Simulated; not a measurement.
# Pr5Ba, PBE: a self-consistent calculation at fixed positions

Program: an electronic-structure code (development build), plane waves with its own PAW datasets. The cell is a known structure type with other elements put in, at an estimated volume. It was generated, and needn't be a real material.

## Input

Lengths are in Å, energies in eV and positions fractional. Keys for the starting density, mixing and convergence are left out.

```yaml
crystal:
  lattice:
    - [6.50099604, 0.0, 0.0]
    - [-3.25049802, 5.63003291, 0.0]
    - [0.0, 0.0, 5.27921768]
  atoms:
    - { symbol: Pr, position: [0.5, 0.0, 0.5], spin: 2.0 }
    - { symbol: Pr, position: [0.5, 0.5, 0.5], spin: 2.0 }
    - { symbol: Pr, position: [0.0, 0.5, 0.5], spin: 2.0 }
    - { symbol: Ba, position: [0.0, 0.0, 0.0] }
    - { symbol: Pr, position: [0.3333, 0.6667, 0.0], spin: 2.0 }
    - { symbol: Pr, position: [0.6666, 0.3333, 0.0], spin: 2.0 }
kpoints:
  mp_grid: { grid: [3, 3, 4], shift: [0.0, 0.0, 0.0] }
magnetization:
  spin_polarized: true
scf:
  occupations: { method: fermi_dirac }
hamiltonian:
  pseudopotentials: { kind: paw }
  xc: pbe
basis:
  ecutwfc: 420
```

## Result

- Free energy: -40620.7264 eV per cell, -6770.1211 eV per atom (its zero depends on the PAW datasets)
- Energy extrapolated to zero smearing: -40620.2090 eV per cell
- Valence electrons: 75
- k-points at the start of the run: 19 (the crystal's symmetry wasn't imposed)
- Spin: collinear
- Total spin moment of the cell: about 14.1 μB

Electrons near each atom are the smooth valence density's integral over a sphere (radii in Å: Pr 1.40, Ba 1.40). The spheres may overlap, only waves up to 11 Å⁻¹ are summed, and the values aren't ionic charges. The spin moments are the program's own, from other spheres that don't overlap.

| Atom | Electrons | Spin moment, μB |
|---|---|---|
| Pr 1 | 10.71 | 2.43 |
| Pr 2 | 10.71 | 2.43 |
| Pr 3 | 10.71 | 2.43 |
| Ba 4 | 7.40 | 0.07 |
| Pr 5 | 10.69 | 2.35 |
| Pr 6 | 10.69 | 2.35 |

Long-wave Fourier components of the smooth valence density, as its integral over the cell times exp(-iG·r), in electrons:

| h k l | d, Å | Re | Im |
|---|---|---|---|
| 0 1 0 | 5.630 | -12.9 | 0.00 |
| 1 0 0 | 5.630 | -12.9 | 0.00 |
| 1 -1 0 | 5.630 | -12.9 | 0.00 |
| 0 0 1 | 5.279 | -2.92 | 0.00 |
| 0 1 1 | 3.851 | 5.02 | 0.00 |
| 0 1 -1 | 3.851 | 5.02 | 0.00 |
| 1 0 1 | 3.851 | 5.02 | 0.00 |
| 1 0 -1 | 3.851 | 5.02 | 0.00 |
| 1 -1 1 | 3.851 | 5.02 | 0.00 |
| 1 -1 -1 | 3.851 | 5.02 | 0.00 |
| 1 1 0 | 3.251 | 10.4 | 0.00 |
| 1 -2 0 | 3.251 | 10.4 | 0.00 |
| 2 -1 0 | 3.251 | 10.4 | 0.01 |
| 0 2 0 | 2.815 | 13.2 | 0.00 |

This state isn't known to be the ground state. An open f shell has many self-consistent states, and a run often ends in a higher one.
